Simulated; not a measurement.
# ErSi2, a composed functional: a self-consistent calculation at fixed positions

Program: an electronic-structure code (development build), plane waves with its own PAW datasets. The cell is a known structure type with other elements put in, at an estimated volume. It was generated, and needn't be a real material.

## Input

Lengths are in Å, energies in eV and positions fractional. Keys for the starting density, mixing and convergence are left out.

```yaml
crystal:
  lattice:
    - [3.74757, 0.0, 0.0]
    - [-1.873785, 3.245496, 0.0]
    - [0.0, 0.0, 4.047376]
  atoms:
    - { symbol: Er, position: [0.0, 0.0, 0.0] }
    - { symbol: Si, position: [0.3333, 0.6667, 0.5] }
    - { symbol: Si, position: [0.6666, 0.3333, 0.5] }
kpoints:
  mp_grid: { grid: [3, 3, 3], shift: [0, 0, 0] }
magnetization:
  spin_polarized: false
scf:
  occupations: { method: fermi_dirac }
hamiltonian:
  pseudopotentials: { kind: paw }
  xc:
    exchange: pbe
    correlation: pbe
    exx: { coeff: 0.431, omega: 0.323 }
basis:
  ecutwfc: 420
```

## Result

The hybrid ran on the mesh above. Its free energy and density were then corrected to a 6×6×5 mesh, by adding the change that a PBE run showed between the two meshes.

- Free energy: -13357.5999 eV per cell, -4452.5333 eV per atom (its zero depends on the PAW datasets)
- Valence electrons: 30
- Spin: not polarised

Electrons near each atom are the smooth valence density's integral over a sphere (radii in Å: Er 1.40, Si 1.40). The spheres may overlap, only waves up to 11 Å⁻¹ are summed, and the values aren't ionic charges.

| Atom | Electrons |
|---|---|
| Er 1 | 20.31 |
| Si 2 | 4.10 |
| Si 3 | 4.10 |

Long-wave Fourier components of the smooth valence density, as its integral over the cell times exp(-iG·r), in electrons:

| h k l | d, Å | Re | Im |
|---|---|---|---|
| 0 0 1 | 4.047 | 13.2 | 0.00 |
| 0 1 0 | 3.245 | 14.0 | 0.00 |
| 1 0 0 | 3.245 | 14.0 | 0.00 |
| 1 -1 0 | 3.245 | 14.0 | 0.00 |
| 0 1 1 | 2.532 | 13.6 | 0.00 |
| 0 1 -1 | 2.532 | 13.6 | 0.00 |
| 1 0 1 | 2.532 | 13.6 | 0.00 |
| 1 0 -1 | 2.532 | 13.6 | 0.00 |
| 1 -1 1 | 2.532 | 13.6 | 0.00 |
| 1 -1 -1 | 2.532 | 13.6 | 0.00 |
| 0 0 2 | 2.024 | 10.5 | 0.00 |
| 1 1 0 | 1.874 | 9.32 | 0.00 |
| 1 -2 0 | 1.874 | 9.32 | 0.00 |
| 2 -1 0 | 1.874 | 9.32 | 0.00 |

This state isn't known to be the ground state.
